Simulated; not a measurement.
# Au6Ge2Sr2, a composed functional: a self-consistent calculation at fixed positions

Program: an electronic-structure code (development build), plane waves with its own PAW datasets. The cell is strained, with displaced atoms. It was generated, and needn't be a real material.

## Input

Lengths are in Å, energies in eV and positions fractional. Keys for the starting density, mixing and convergence are left out.

```yaml
crystal:
  lattice:
    - [6.165779, 0.051, -0.006532]
    - [0.051, 6.12042, -0.041571]
    - [-0.00576, -0.036658, 5.348537]
  atoms:
    - { symbol: Au, position: [0.000561, 0.497389, 0.496497] }
    - { symbol: Au, position: [0.007671, 0.004239, 0.484736] }
    - { symbol: Au, position: [0.505936, 0.004138, 0.511056] }
    - { symbol: Au, position: [0.495821, 0.496006, 0.51138] }
    - { symbol: Au, position: [0.24943, 0.253595, 0.815335] }
    - { symbol: Au, position: [0.759929, 0.752557, 0.171483] }
    - { symbol: Ge, position: [0.24928, 0.252251, 0.258005] }
    - { symbol: Ge, position: [0.753255, 0.731707, 0.741699] }
    - { symbol: Sr, position: [0.251938, 0.760183, 0.005706] }
    - { symbol: Sr, position: [0.758376, 0.246105, 0.006443] }
kpoints:
  mp_grid: { grid: [3, 3, 4], shift: [0.0, 0.5, 0.5] }
magnetization:
  spin_polarized: false
scf:
  occupations: { method: fermi_dirac, width: 0.0262 }
  lower_state_search: "off"
hamiltonian:
  pseudopotentials: { kind: paw }
  xc: { exchange: { b88: 0.65, pbe: 0.35 }, correlation: pbe }
basis:
  ecutwfc: 420
```

## Result

- Free energy: -94769.4090 eV per cell, -9476.9409 eV per atom (its zero depends on the PAW datasets)
- Energy extrapolated to zero smearing: -94769.3986 eV per cell
- Valence electrons: 162
- k-points at the start of the run: 18
- Spin: not polarised

Electrons near each atom are the smooth valence density's integral over a sphere (radii in Å: Au 1.40, Ge 1.40, Sr 1.40). The spheres may overlap, only waves up to 11 Å⁻¹ are summed, and the values aren't ionic charges.

| Atom | Electrons |
|---|---|
| Au 1 | 18.03 |
| Au 2 | 17.98 |
| Au 3 | 17.97 |
| Au 4 | 18.00 |
| Au 5 | 18.11 |
| Au 6 | 18.09 |
| Ge 7 | 13.44 |
| Ge 8 | 13.45 |
| Sr 9 | 8.04 |
| Sr 10 | 8.05 |

Long-wave Fourier components of the smooth valence density, as its integral over the cell times exp(-iG·r), in electrons:

| h k l | d, Å | Re | Im |
|---|---|---|---|
| 1 0 0 | 6.165 | 1.74 | -0.73 |
| 0 1 0 | 6.119 | -1.03 | -1.67 |
| 0 0 1 | 5.348 | -36.7 | 0.38 |
| 1 1 0 | 4.380 | -39.7 | 0.19 |
| 1 -1 0 | 4.308 | 39.4 | -1.30 |
| 0 1 -1 | 4.054 | -2.98 | 5.14 |
| 1 0 -1 | 4.044 | -2.80 | 5.93 |
| 1 0 1 | 4.036 | 4.19 | -2.71 |
| 0 1 1 | 4.000 | 4.22 | -0.36 |
| 1 1 -1 | 3.407 | -1.29 | 1.54 |
| 1 1 1 | 3.370 | 1.72 | -2.05 |
| 1 -1 1 | 3.368 | 0.68 | -0.25 |
| 1 -1 -1 | 3.341 | -0.73 | 0.06 |
| 2 0 0 | 3.083 | -5.10 | 0.82 |

This state isn't known to be the ground state.
